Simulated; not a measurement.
# Ba2B2O6Mg, PBE: a self-consistent calculation at fixed positions

Program: an electronic-structure code (development build), plane waves with its own PAW datasets. The cell matches entry 1510685 of the Crystallography Open Database, at 1.022 times its volume per atom.

## Input

Lengths are in Å, energies in eV and positions fractional. Keys for the starting density, mixing and convergence are left out.

```yaml
crystal:
  lattice:
    - [2.690627, 4.6603, 0.0]
    - [-2.690627, 4.6603, 0.0]
    - [0.0, -3.106866, 5.546097]
  atoms:
    - { symbol: Ba, position: [0.22414, 0.22414, 0.67242] }
    - { symbol: Ba, position: [0.77586, 0.77586, 0.32758] }
    - { symbol: B, position: [0.4099, 0.4099, 0.2297] }
    - { symbol: B, position: [0.5901, 0.5901, 0.7703] }
    - { symbol: O, position: [0.2606, 0.7083, 0.2295] }
    - { symbol: O, position: [0.2606, 0.2606, 0.2295] }
    - { symbol: O, position: [0.7083, 0.2606, 0.2295] }
    - { symbol: O, position: [0.7394, 0.2917, 0.7705] }
    - { symbol: O, position: [0.2917, 0.7394, 0.7705] }
    - { symbol: O, position: [0.7394, 0.7394, 0.7705] }
    - { symbol: Mg, position: [0.0, 0.0, 0.0] }
kpoints:
  mp_grid: { grid: [4, 4, 3], shift: [0.5, 0.5, 0.0] }
magnetization:
  spin_polarized: false
scf:
  occupations: { method: fermi_dirac }
  lower_state_search: "off"
hamiltonian:
  pseudopotentials: { kind: paw }
  xc: pbe
basis:
  ecutwfc: 420
```

## Result

- Free energy: -17554.8842 eV per cell, -1595.8986 eV per atom (its zero depends on the PAW datasets)
- Energy extrapolated to zero smearing: -17554.8842 eV per cell
- Valence electrons: 72
- k-points at the start of the run: 16
- Spin: not polarised

Electrons near each atom are the smooth valence density's integral over a sphere (radii in Å: Ba 1.40, B 1.15, O 0.95, Mg 1.40). The spheres may overlap, only waves up to 11 Å⁻¹ are summed, and the values aren't ionic charges.

| Atom | Electrons |
|---|---|
| Ba 1 | 7.42 |
| Ba 2 | 7.42 |
| B 3 | 5.22 |
| B 4 | 5.22 |
| O 5 | 5.86 |
| O 6 | 5.86 |
| O 7 | 5.86 |
| O 8 | 5.86 |
| O 9 | 5.86 |
| O 10 | 5.86 |
| Mg 11 | 9.37 |

Long-wave Fourier components of the smooth valence density, as the integral over the cell of the density times exp(-iG·r), in electrons:

| h k l | d, Å | Re | Im |
|---|---|---|---|
| 0 0 1 | 5.546 | 7.06 | 0.00 |
| 0 1 0 | 4.488 | 2.70 | 0.00 |
| 1 1 -1 | 4.488 | 2.70 | 0.00 |
| 1 0 0 | 4.488 | 2.70 | 0.00 |
| 0 1 -1 | 4.066 | 9.49 | 0.00 |
| 1 1 0 | 4.066 | 9.49 | 0.00 |
| 1 0 -1 | 4.066 | 9.49 | 0.00 |
| 0 1 1 | 3.103 | 1.49 | 0.00 |
| 1 0 1 | 3.103 | 1.49 | 0.00 |
| 1 1 -2 | 3.103 | 1.49 | 0.00 |
| 0 0 2 | 2.773 | -23.7 | 0.00 |
| 0 1 -2 | 2.708 | 18.2 | 0.00 |
| 1 1 1 | 2.708 | 18.2 | 0.00 |
| 1 0 -2 | 2.708 | 18.2 | 0.00 |

This state isn't known to be the ground state.
